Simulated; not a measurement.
# Si4Ce2Mn2, PBE +U: a self-consistent calculation at fixed positions

Program: an electronic-structure code (development build), plane waves with its own PAW datasets. The cell is strained, with displaced atoms. It was generated, and needn't be a real material.

## Input

Lengths are in Å, energies in eV and positions fractional. Keys for the starting density, mixing and convergence are left out.

```yaml
crystal:
  lattice:
    - [4.063002, -0.020895, -0.000892]
    - [2.07603, -8.750734, 0.023848]
    - [0.000875, 0.011187, -4.051394]
  atoms:
    - { symbol: Si, position: [0.466234, 0.073673, 0.773359], spin: 0.0 }
    - { symbol: Si, position: [0.554893, 0.928474, 0.265688], spin: 0.0 }
    - { symbol: Ce, position: [0.108976, 0.791604, 0.753133], spin: 1.0 }
    - { symbol: Ce, position: [0.892928, 0.194672, 0.247116], spin: 1.0 }
    - { symbol: Si, position: [0.320628, 0.355792, 0.727862], spin: 0.0 }
    - { symbol: Si, position: [0.728608, 0.634323, 0.28353], spin: 0.0 }
    - { symbol: Mn, position: [0.763814, 0.512772, 0.73136], spin: 4.5 }
    - { symbol: Mn, position: [0.225877, 0.50916, 0.228578], spin: 4.5 }
kpoints:
  mp_grid: { grid: [5, 2, 5], shift: [0.5, 0.0, 0.5] }
magnetization:
  spin_polarized: true
scf:
  occupations: { method: methfessel_paxton, width: 0.0245 }
hamiltonian:
  pseudopotentials: { kind: paw }
  xc: pbe
  hubbard:
    projectors: all-electron-ortho-atomic
    sites: [{ species: Ce, l: f, u: 5.22, j: 0.89 }]
basis:
  ecutwfc: 420
```

## Result

- Free energy: -23494.4577 eV per cell, -2936.8072 eV per atom (its zero depends on the PAW datasets)
- Energy extrapolated to zero smearing: -23494.4577 eV per cell
- Valence electrons: 70
- k-points at the start of the run: 26
- Spin: collinear
- Total spin moment of the cell: about 5.7 μB

Electrons near each atom are the smooth valence density's integral over a sphere (radii in Å: Si 1.40, Ce 1.40, Mn 1.40). The spheres may overlap, only waves up to 11 Å⁻¹ are summed, and the values aren't ionic charges. The spin moments are the program's own, from other spheres that don't overlap.

| Atom | Electrons | Spin moment, μB |
|---|---|---|
| Si 1 | 3.57 | -0.01 |
| Si 2 | 3.54 | -0.01 |
| Ce 3 | 9.40 | 0.95 |
| Ce 4 | 9.39 | 0.96 |
| Si 5 | 3.62 | -0.06 |
| Si 6 | 4.11 | -0.04 |
| Mn 7 | 14.85 | 1.70 |
| Mn 8 | 14.86 | 1.66 |

Long-wave Fourier components of the smooth valence density, as its integral over the cell times exp(-iG·r), in electrons:

| h k l | d, Å | Re | Im |
|---|---|---|---|
| 0 1 0 | 8.740 | -20.4 | 2.07 |
| 0 2 0 | 4.370 | 14.6 | -4.60 |
| 0 0 1 | 4.051 | -0.16 | 0.01 |
| 1 1 0 | 3.966 | 2.05 | 1.09 |
| 1 0 0 | 3.948 | 8.55 | 0.47 |
| 0 1 -1 | 3.683 | 8.20 | 0.16 |
| 0 1 1 | 3.668 | -7.45 | -0.75 |
| 1 2 0 | 3.349 | 0.77 | -0.66 |
| 1 -1 0 | 3.317 | -5.83 | -0.46 |
| 0 2 -1 | 2.979 | 5.17 | 0.59 |
| 0 2 1 | 2.963 | -4.86 | -0.76 |
| 0 3 0 | 2.913 | -24.6 | 3.51 |
| 1 1 -1 | 2.835 | -13.1 | 3.27 |
| 1 1 1 | 2.833 | 13.8 | 1.97 |

A later search on this cell and these settings reached a state 1.7 meV per atom lower, so the state above isn't the ground state. An open f shell has many self-consistent states, and a run often ends in a higher one.
